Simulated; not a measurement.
# Ga2Sb2, a composed functional: a self-consistent calculation at fixed positions

Program: an electronic-structure code (development build), plane waves with its own PAW datasets. The cell is strained, with displaced atoms. It was generated, and needn't be a real material.

## Input

Lengths are in Å, energies in eV and positions fractional. Keys for the starting density, mixing and convergence are left out.

```yaml
crystal:
  lattice:
    - [-3.100541, 6.125313, 2.931895]
    - [3.230898, -0.048851, 3.159954]
    - [3.14693, 3.068293, 0.035116]
  atoms:
    - { symbol: Ga, position: [0.019145, 0.979112, 0.997489] }
    - { symbol: Ga, position: [0.495612, 0.502441, 0.082784] }
    - { symbol: Sb, position: [0.095748, 0.44281, 0.179366] }
    - { symbol: Sb, position: [0.622124, 0.847607, 0.276899] }
kpoints:
  mp_grid: { grid: [3, 5, 5], shift: [0.5, 0.5, 0.5] }
magnetization:
  spin_polarized: false
scf:
  occupations: { method: fermi_dirac }
  lower_state_search: "off"
hamiltonian:
  pseudopotentials: { kind: paw }
  xc: { exchange: r2scan, correlation: pbesol }
basis:
  ecutwfc: 500
```

## Result

- Free energy: -20607.0462 eV per cell, -5151.7615 eV per atom (its zero depends on the PAW datasets)
- Energy extrapolated to zero smearing: -20607.0418 eV per cell
- Valence electrons: 56
- k-points at the start of the run: 38
- Spin: not polarised

Electrons near each atom are the smooth valence density's integral over a sphere (radii in Å: Ga 1.40, Sb 1.40). The spheres may overlap, only waves up to 11 Å⁻¹ are summed, and the values aren't ionic charges.

| Atom | Electrons |
|---|---|
| Ga 1 | 12.11 |
| Ga 2 | 11.94 |
| Sb 3 | 13.24 |
| Sb 4 | 13.17 |

Long-wave Fourier components of the smooth valence density, as its integral over the cell times exp(-iG·r), in electrons:

| h k l | d, Å | Re | Im |
|---|---|---|---|
| 1 0 0 | 7.010 | 1.27 | -0.02 |
| 0 1 1 | 3.823 | 1.21 | 6.53 |
| 0 1 0 | 3.802 | -3.90 | 6.35 |
| 1 0 1 | 3.725 | 7.83 | -0.42 |
| 1 -1 0 | 3.681 | 15.4 | 16.7 |
| 1 1 1 | 3.603 | 16.4 | 15.8 |
| 0 0 1 | 3.553 | 21.0 | -23.8 |
| 2 0 0 | 3.505 | 23.2 | -21.1 |
| 1 -1 -1 | 3.154 | -1.55 | 0.83 |
| 1 1 0 | 3.082 | 0.63 | 0.68 |
| 2 0 1 | 3.077 | 1.90 | -11.5 |
| 2 -1 0 | 2.897 | -7.51 | -0.37 |
| 2 1 1 | 2.814 | -1.42 | 4.84 |
| 1 0 -1 | 2.805 | 3.75 | -8.46 |

This state isn't known to be the ground state.
